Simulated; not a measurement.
# Mg6Ce2, r2SCAN: a self-consistent calculation at fixed positions

Program: an electronic-structure code (development build), plane waves with its own PAW datasets. The cell is strained, with displaced atoms. It was generated, and needn't be a real material.

## Input

Lengths are in Å, energies in eV and positions fractional. Keys for the starting density, mixing and convergence are left out.

```yaml
crystal:
  lattice:
    - [-3.612559, 7.371088, 3.796296]
    - [3.756647, 0.057832, 3.824721]
    - [3.729703, 3.701728, 0.084776]
  atoms:
    - { symbol: Mg, position: [0.124181, 0.376125, 0.286288] }
    - { symbol: Mg, position: [0.621145, 0.865486, 0.244869] }
    - { symbol: Mg, position: [0.378304, 0.138783, 0.774127] }
    - { symbol: Mg, position: [0.889145, 0.640242, 0.753151] }
    - { symbol: Mg, position: [0.2466, 0.739826, 0.506079] }
    - { symbol: Mg, position: [0.741603, 0.219757, 0.556019] }
    - { symbol: Ce, position: [0.981394, 0.967582, 0.011126] }
    - { symbol: Ce, position: [0.515361, 0.517247, 0.958446] }
kpoints:
  mp_grid: { grid: [2, 4, 4], shift: [0.5, 0.0, 0.0] }
magnetization:
  spin_polarized: false
scf:
  occupations: { method: fermi_dirac }
  lower_state_search: standard
hamiltonian:
  pseudopotentials: { kind: paw }
  xc: r2scan
basis:
  ecutwfc: 500
```

## Result

- Free energy: -24737.4913 eV per cell, -3092.1864 eV per atom (its zero depends on the PAW datasets)
- Energy extrapolated to zero smearing: -24737.2548 eV per cell
- Valence electrons: 84
- k-points at the start of the run: 16
- Spin: not polarised

Electrons near each atom are the smooth valence density's integral over a sphere (radii in Å: Mg 1.40, Ce 1.40). The spheres may overlap, only waves up to 11 Å⁻¹ are summed, and the values aren't ionic charges.

| Atom | Electrons |
|---|---|
| Mg 1 | 8.90 |
| Mg 2 | 8.98 |
| Mg 3 | 8.90 |
| Mg 4 | 8.96 |
| Mg 5 | 8.82 |
| Mg 6 | 8.86 |
| Ce 7 | 9.35 |
| Ce 8 | 9.33 |

Long-wave Fourier components of the smooth valence density, as its integral over the cell times exp(-iG·r), in electrons:

| h k l | d, Å | Re | Im |
|---|---|---|---|
| 1 0 0 | 8.533 | -0.01 | 1.65 |
| 0 1 0 | 4.537 | 0.59 | 2.95 |
| 0 1 1 | 4.528 | 4.21 | 0.68 |
| 1 0 1 | 4.431 | -4.10 | 0.94 |
| 1 1 1 | 4.378 | -4.91 | 2.96 |
| 1 -1 0 | 4.287 | -1.20 | 0.94 |
| 2 0 0 | 4.267 | -0.12 | -1.05 |
| 0 0 1 | 4.248 | -2.11 | 4.62 |
| 1 1 0 | 3.774 | -3.64 | 4.88 |
| 1 -1 -1 | 3.706 | -3.27 | -3.21 |
| 2 0 1 | 3.679 | -3.23 | 3.62 |
| 2 1 1 | 3.470 | 0.44 | 0.20 |
| 1 0 -1 | 3.383 | 0.33 | 3.54 |
| 2 -1 0 | 3.377 | -1.30 | 0.17 |

This state isn't known to be the ground state.
